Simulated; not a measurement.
# OsMgBa2O6, PBE +U: a self-consistent calculation at fixed positions

Program: an electronic-structure code (development build), plane waves with its own PAW datasets. The cell is a known structure type with other elements put in, at an estimated volume. It was generated, and needn't be a real material.

## Input

Lengths are in Å, energies in eV and positions fractional. Keys for the starting density, mixing and convergence are left out.

```yaml
crystal:
  lattice:
    - [0.0, 4.03739223, 4.03739223]
    - [4.03739223, 0.0, 4.03739223]
    - [4.03739223, 4.03739223, 0.0]
  atoms:
    - { symbol: Os, position: [0.0, 0.0, 0.0], spin: 2.0 }
    - { symbol: Mg, position: [0.5, 0.5, 0.5] }
    - { symbol: Ba, position: [0.25, 0.25, 0.25] }
    - { symbol: Ba, position: [0.75, 0.75, 0.75] }
    - { symbol: O, position: [0.760068862, 0.239931138, 0.239931138] }
    - { symbol: O, position: [0.239931138, 0.760068862, 0.760068862] }
    - { symbol: O, position: [0.239931138, 0.760068862, 0.239931138] }
    - { symbol: O, position: [0.760068862, 0.239931138, 0.760068862] }
    - { symbol: O, position: [0.239931138, 0.239931138, 0.760068862] }
    - { symbol: O, position: [0.760068862, 0.760068862, 0.239931138] }
kpoints:
  mp_grid: { grid: [4, 4, 4], shift: [0.0, 0.0, 0.0] }
magnetization:
  spin_polarized: true
scf:
  occupations: { method: fermi_dirac }
hamiltonian:
  pseudopotentials: { kind: paw }
  xc: pbe
  hubbard:
    projectors: all-electron-ortho-atomic
    sites: [{ species: Os, l: d, u_eff: 1.7 }]
basis:
  ecutwfc: 420
```

## Result

- Free energy: -28617.6310 eV per cell, -2861.7631 eV per atom (its zero depends on the PAW datasets)
- Energy extrapolated to zero smearing: -28617.5709 eV per cell
- Valence electrons: 82
- k-points at the start of the run: 8
- Spin: collinear
- Total spin moment of the cell: about 2.0 μB

Electrons near each atom are the smooth valence density's integral over a sphere (radii in Å: Os 1.40, Mg 1.40, Ba 1.40, O 0.95). The spheres may overlap, only waves up to 11 Å⁻¹ are summed, and the values aren't ionic charges. The spin moments are the program's own, from other spheres that don't overlap.

| Atom | Electrons | Spin moment, μB |
|---|---|---|
| Os 1 | 15.69 | 0.89 |
| Mg 2 | 9.54 | 0.00 |
| Ba 3 | 7.41 | 0.01 |
| Ba 4 | 7.41 | 0.01 |
| O 5 | 5.72 | 0.07 |
| O 6 | 5.72 | 0.07 |
| O 7 | 5.72 | 0.07 |
| O 8 | 5.72 | 0.07 |
| O 9 | 5.72 | 0.07 |
| O 10 | 5.72 | 0.07 |

Eigenvalues of the Hubbard occupation matrices (spin up; spin down):

- Os 1 5d: 0.47 0.47 0.86 0.86 0.86; 0.44 0.44 0.44 0.45 0.45

Long-wave Fourier components of the smooth valence density, as its integral over the cell times exp(-iG·r), in electrons:

| h k l | d, Å | Re | Im |
|---|---|---|---|
| 0 0 1 | 4.662 | 5.82 | 0.00 |
| 0 1 0 | 4.662 | 5.82 | 0.00 |
| 1 0 0 | 4.662 | 5.82 | 0.00 |
| 1 1 1 | 4.662 | 5.82 | 0.00 |
| 0 1 1 | 4.037 | 18.9 | 0.00 |
| 1 0 1 | 4.037 | 18.9 | 0.00 |
| 1 1 0 | 4.037 | 18.9 | 0.00 |
| 0 1 -1 | 2.855 | 12.9 | 0.00 |
| 1 0 -1 | 2.855 | 12.9 | 0.00 |
| 1 1 2 | 2.855 | 12.9 | 0.00 |
| 1 2 1 | 2.855 | 12.9 | 0.00 |
| 1 -1 0 | 2.855 | 12.9 | 0.00 |
| 2 1 1 | 2.855 | 12.9 | 0.00 |
| 0 1 2 | 2.435 | 0.02 | 0.00 |

This state isn't known to be the ground state.
